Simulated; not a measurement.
# Bi4Se3, LDA with spin-orbit coupling: a self-consistent calculation at fixed positions

Program: an electronic-structure code (development build), plane waves with its own PAW datasets. The cell matches entry 9011943 of the Crystallography Open Database, at 1.041 times its volume per atom.

## Input

Lengths are in Å, energies in eV and positions fractional. Keys for the starting density, mixing and convergence are left out.

```yaml
crystal:
  lattice:
    - [2.16384811, 1.24929543, 13.51348989]
    - [-2.16384811, 1.24929543, 13.51348989]
    - [0.0, -2.49860099, 13.51348989]
  atoms:
    - { symbol: Bi, position: [0.1445, 0.1445, 0.1445] }
    - { symbol: Bi, position: [0.8555, 0.8555, 0.8555] }
    - { symbol: Bi, position: [0.287, 0.287, 0.287] }
    - { symbol: Bi, position: [0.713, 0.713, 0.713] }
    - { symbol: Se, position: [0.417, 0.417, 0.417] }
    - { symbol: Se, position: [0.583, 0.583, 0.583] }
    - { symbol: Se, position: [0.0, 0.0, 0.0] }
kpoints:
  mp_grid: { grid: [5, 5, 5], shift: [0.5, 0.5, 0.5] }
magnetization:
  noncollinear: true
  spin_orbit: true
scf:
  occupations: { method: methfessel_paxton, width: 0.0381 }
hamiltonian:
  pseudopotentials: { kind: paw_fr }
  xc: lda
basis:
  ecutwfc: 420
```

## Result

- Free energy: -64654.8152 eV per cell, -9236.4022 eV per atom (its zero depends on the PAW datasets)
- Energy extrapolated to zero smearing: -64654.8152 eV per cell
- Valence electrons: 108
- k-points at the start of the run: 19
- Spin: spinor wavefunctions, with every site's spin moment under 0.01 μB

Electrons near each atom are the smooth valence density's integral over a sphere (radii in Å: Bi 1.40, Se 1.40). The spheres may overlap, only waves up to 11 Å⁻¹ are summed, and the values aren't ionic charges.

| Atom | Electrons |
|---|---|
| Bi 1 | 12.84 |
| Bi 2 | 12.84 |
| Bi 3 | 12.70 |
| Bi 4 | 12.70 |
| Se 5 | 14.86 |
| Se 6 | 14.86 |
| Se 7 | 14.88 |

Long-wave Fourier components of the smooth valence density, as its integral over the cell times exp(-iG·r), in electrons:

| h k l | d, Å | Re | Im |
|---|---|---|---|
| 1 1 1 | 13.514 | 7.58 | 0.00 |
| 2 2 2 | 6.757 | -1.78 | 0.00 |
| 3 3 3 | 4.505 | -11.9 | 0.00 |
| 1 0 0 | 3.732 | -1.56 | 0.00 |
| 0 1 0 | 3.732 | -1.56 | 0.00 |
| 0 0 1 | 3.732 | -1.56 | 0.00 |
| 1 0 1 | 3.685 | 2.90 | 0.00 |
| 0 1 1 | 3.685 | 2.90 | 0.00 |
| 1 1 0 | 3.685 | 2.90 | 0.00 |
| 2 1 1 | 3.515 | -5.14 | 0.00 |
| 1 2 1 | 3.515 | -5.14 | 0.00 |
| 1 1 2 | 3.515 | -5.14 | 0.00 |
| 2 1 2 | 3.402 | 12.6 | 0.00 |
| 1 2 2 | 3.402 | 12.6 | 0.00 |

This state isn't known to be the ground state.
